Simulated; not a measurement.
# Ni2Ga2Cl8, r2SCAN: a self-consistent calculation at fixed positions

Program: an electronic-structure code (development build), plane waves with its own PAW datasets. The cell is a known structure type with other elements put in, at an estimated volume. It was generated, and needn't be a real material.

## Input

Lengths are in Å, energies in eV and positions fractional. Keys for the starting density, mixing and convergence are left out.

```yaml
crystal:
  lattice:
    - [5.423984, 0.0, 0.0]
    - [0.0, 5.423984, 0.0]
    - [0.0, 0.0, 10.223477]
  atoms:
    - { symbol: Ni, position: [0.0, 0.0, 0.5] }
    - { symbol: Ni, position: [0.0, 0.0, 0.0] }
    - { symbol: Ga, position: [0.0, 0.5, 0.25] }
    - { symbol: Ga, position: [0.5, 0.0, 0.75] }
    - { symbol: Cl, position: [0.2329, 0.26724, 0.37595] }
    - { symbol: Cl, position: [0.26724, 0.7671, 0.62405] }
    - { symbol: Cl, position: [0.7671, 0.73276, 0.37595] }
    - { symbol: Cl, position: [0.73276, 0.2329, 0.62405] }
    - { symbol: Cl, position: [0.2329, 0.73276, 0.12405] }
    - { symbol: Cl, position: [0.26724, 0.2329, 0.87595] }
    - { symbol: Cl, position: [0.7671, 0.26724, 0.12405] }
    - { symbol: Cl, position: [0.73276, 0.7671, 0.87595] }
kpoints:
  mp_grid: { grid: [4, 4, 2], shift: [0.0, 0.0, 0.5] }
magnetization:
  spin_polarized: false
scf:
  occupations: { method: fermi_dirac }
  lower_state_search: "off"
hamiltonian:
  pseudopotentials: { kind: paw }
  xc: r2scan
basis:
  ecutwfc: 500
```

## Result

- Free energy: -27950.1763 eV per cell, -2329.1814 eV per atom (its zero depends on the PAW datasets)
- Energy extrapolated to zero smearing: -27949.9212 eV per cell
- Valence electrons: 118
- k-points at the start of the run: 6
- Spin: not polarised

Electrons near each atom are the smooth valence density's integral over a sphere (radii in Å: Ni 1.38, Ga 1.40, Cl 1.28). The spheres may overlap, only waves up to 11 Å⁻¹ are summed, and the values aren't ionic charges.

| Atom | Electrons |
|---|---|
| Ni 1 | 17.52 |
| Ni 2 | 17.52 |
| Ga 3 | 12.41 |
| Ga 4 | 12.41 |
| Cl 5 | 6.28 |
| Cl 6 | 6.28 |
| Cl 7 | 6.28 |
| Cl 8 | 6.28 |
| Cl 9 | 6.28 |
| Cl 10 | 6.28 |
| Cl 11 | 6.28 |
| Cl 12 | 6.28 |

Long-wave Fourier components of the smooth valence density, as its integral over the cell times exp(-iG·r), in electrons:

| h k l | d, Å | Re | Im |
|---|---|---|---|
| 0 1 0 | 5.424 | 32.5 | 0.00 |
| 1 0 0 | 5.424 | 32.5 | 0.00 |
| 0 0 2 | 5.112 | 10.6 | 0.00 |
| 0 1 1 | 4.791 | 0.00 | 24.8 |
| 0 1 -1 | 4.791 | 0.00 | -24.8 |
| 1 0 1 | 4.791 | 0.00 | -24.8 |
| 1 0 -1 | 4.791 | 0.00 | 24.8 |
| 1 1 0 | 3.835 | 9.55 | 0.00 |
| 1 -1 0 | 3.835 | 9.55 | 0.00 |
| 0 1 2 | 3.720 | 29.5 | 0.00 |
| 0 1 -2 | 3.720 | 29.5 | 0.00 |
| 1 0 2 | 3.720 | 29.5 | 0.00 |
| 1 0 -2 | 3.720 | 29.5 | 0.00 |
| 1 1 2 | 3.068 | 45.7 | -28.5 |

This state isn't known to be the ground state.
